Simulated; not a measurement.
# K2GeCl6, PBE: a self-consistent calculation at fixed positions

Program: an electronic-structure code (development build), plane waves with its own PAW datasets. The cell is a known structure type with other elements put in, then strained and with its atoms displaced. It was generated, and needn't be a real material.

## Input

Lengths are in Å, energies in eV and positions fractional. Keys for the starting density, mixing and convergence are left out.

```yaml
crystal:
  lattice:
    - [3.205755, 5.69735, 0.000137]
    - [-3.32925, 5.76865, -0.101929]
    - [0.08445, -0.048626, 5.471422]
  atoms:
    - { symbol: K, position: [0.32988, 0.347056, 0.71296] }
    - { symbol: K, position: [0.677656, 0.662486, 0.303417] }
    - { symbol: Ge, position: [0.986956, 0.001355, 0.012173] }
    - { symbol: Cl, position: [0.147938, 0.698662, 0.203815] }
    - { symbol: Cl, position: [0.137367, 0.133019, 0.205088] }
    - { symbol: Cl, position: [0.693164, 0.161629, 0.228229] }
    - { symbol: Cl, position: [0.842849, 0.306644, 0.774225] }
    - { symbol: Cl, position: [0.300945, 0.847256, 0.790316] }
    - { symbol: Cl, position: [0.853874, 0.850606, 0.773998] }
kpoints:
  mp_grid: { grid: [3, 3, 4], shift: [0.0, 0.0, 0.5] }
magnetization:
  spin_polarized: false
scf:
  occupations: { method: fermi_dirac, width: 0.0446 }
  lower_state_search: "off"
hamiltonian:
  pseudopotentials: { kind: paw }
  xc: pbe
total_charge: 1
basis:
  ecutwfc: 420
```

## Result

- Free energy: -13858.9866 eV per cell, -1539.8874 eV per atom (its zero depends on the PAW datasets)
- Energy extrapolated to zero smearing: -13858.9559 eV per cell
- Valence electrons: 73
- k-points at the start of the run: 18
- Spin: not polarised

Electrons near each atom are the smooth valence density's integral over a sphere (radii in Å: K 1.40, Ge 1.40, Cl 1.28). The spheres may overlap, only waves up to 11 Å⁻¹ are summed, and the values aren't ionic charges.

| Atom | Electrons |
|---|---|
| K 1 | 7.79 |
| K 2 | 7.79 |
| Ge 3 | 14.97 |
| Cl 4 | 6.37 |
| Cl 5 | 6.51 |
| Cl 6 | 6.39 |
| Cl 7 | 6.24 |
| Cl 8 | 6.28 |
| Cl 9 | 6.34 |

Long-wave Fourier components of the smooth valence density, as its integral over the cell times exp(-iG·r), in electrons:

| h k l | d, Å | Re | Im |
|---|---|---|---|
| 1 1 0 | 5.731 | 16.4 | 1.11 |
| 0 1 0 | 5.728 | 14.0 | 0.42 |
| 1 0 0 | 5.624 | 15.5 | 1.50 |
| 0 0 1 | 5.469 | 15.2 | -0.47 |
| 0 1 -1 | 4.028 | 10.6 | 1.54 |
| 1 1 -1 | 3.991 | 18.8 | 1.80 |
| 1 0 1 | 3.956 | 18.9 | -2.36 |
| 1 1 1 | 3.923 | 9.90 | -0.36 |
| 0 1 1 | 3.887 | 17.9 | -1.59 |
| 1 0 -1 | 3.886 | 9.43 | 0.11 |
| 1 2 0 | 3.329 | 14.1 | -1.44 |
| 2 1 0 | 3.268 | 14.1 | 0.21 |
| 1 -1 0 | 3.266 | 13.3 | 0.08 |
| 1 2 -1 | 2.883 | 6.13 | 1.81 |

This state isn't known to be the ground state.
